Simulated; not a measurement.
# Lu4Ru4B8, PBE: a self-consistent calculation at fixed positions

Program: an electronic-structure code (development build), plane waves with its own PAW datasets. The cell matches entry 1510751 of the Crystallography Open Database, at 0.999 times its volume per atom.

## Input

Lengths are in Å, energies in eV and positions fractional. Keys for the starting density, mixing and convergence are left out.

```yaml
crystal:
  lattice:
    - [5.806094, 0.0, 0.0]
    - [0.0, 5.226384, 0.0]
    - [0.0, 0.0, 6.280857]
  atoms:
    - { symbol: Lu, position: [0.0105, 0.25, 0.1648] }
    - { symbol: Lu, position: [0.4895, 0.75, 0.6648] }
    - { symbol: Lu, position: [0.5105, 0.25, 0.3352] }
    - { symbol: Lu, position: [0.9895, 0.75, 0.8352] }
    - { symbol: Ru, position: [0.1816, 0.25, 0.6824] }
    - { symbol: Ru, position: [0.3184, 0.75, 0.1824] }
    - { symbol: Ru, position: [0.6816, 0.25, 0.8176] }
    - { symbol: Ru, position: [0.8184, 0.75, 0.3176] }
    - { symbol: B, position: [0.358, 0.084, 0.964] }
    - { symbol: B, position: [0.142, 0.916, 0.464] }
    - { symbol: B, position: [0.858, 0.416, 0.536] }
    - { symbol: B, position: [0.642, 0.584, 0.036] }
    - { symbol: B, position: [0.642, 0.916, 0.036] }
    - { symbol: B, position: [0.858, 0.084, 0.536] }
    - { symbol: B, position: [0.142, 0.584, 0.464] }
    - { symbol: B, position: [0.358, 0.416, 0.964] }
kpoints:
  mp_grid: { grid: [3, 4, 3], shift: [0.0, 0.5, 0.5] }
magnetization:
  spin_polarized: false
scf:
  occupations: { method: fermi_dirac }
  lower_state_search: "off"
hamiltonian:
  pseudopotentials: { kind: paw }
  xc: pbe
basis:
  ecutwfc: 420
```

## Result

- Free energy: -83702.0739 eV per cell, -5231.3796 eV per atom (its zero depends on the PAW datasets)
- Energy extrapolated to zero smearing: -83701.9308 eV per cell
- Valence electrons: 188
- k-points at the start of the run: 8
- Spin: not polarised

Electrons near each atom are the smooth valence density's integral over a sphere (radii in Å: Lu 1.40, Ru 1.40, B 1.15). The spheres may overlap, only waves up to 11 Å⁻¹ are summed, and the values aren't ionic charges.

| Atom | Electrons |
|---|---|
| Lu 1 | 23.14 |
| Lu 2 | 23.14 |
| Lu 3 | 23.14 |
| Lu 4 | 23.14 |
| Ru 5 | 15.51 |
| Ru 6 | 15.51 |
| Ru 7 | 15.51 |
| Ru 8 | 15.51 |
| B 9 | 3.20 |
| B 10 | 3.20 |
| B 11 | 3.20 |
| B 12 | 3.20 |
| B 13 | 3.20 |
| B 14 | 3.20 |
| B 15 | 3.20 |
| B 16 | 3.20 |

Long-wave Fourier components of the smooth valence density, as its integral over the cell times exp(-iG·r), in electrons:

| h k l | d, Å | Re | Im |
|---|---|---|---|
| 1 0 1 | 4.263 | 22.9 | 0.00 |
| 1 0 -1 | 4.263 | 22.9 | 0.00 |
| 0 1 1 | 4.017 | -23.1 | 0.00 |
| 0 1 -1 | 4.017 | 23.1 | 0.00 |
| 1 1 1 | 3.304 | 8.28 | 0.00 |
| 1 1 -1 | 3.304 | 8.28 | 0.00 |
| 1 -1 1 | 3.304 | -8.28 | 0.00 |
| 1 -1 -1 | 3.304 | -8.28 | 0.00 |
| 0 0 2 | 3.140 | -49.7 | 0.00 |
| 2 0 0 | 2.903 | 39.9 | 0.00 |
| 1 0 2 | 2.762 | -25.0 | 0.00 |
| 1 0 -2 | 2.762 | 25.0 | 0.00 |
| 2 0 1 | 2.635 | 14.4 | 0.00 |
| 2 0 -1 | 2.635 | -14.4 | 0.00 |

This state isn't known to be the ground state.
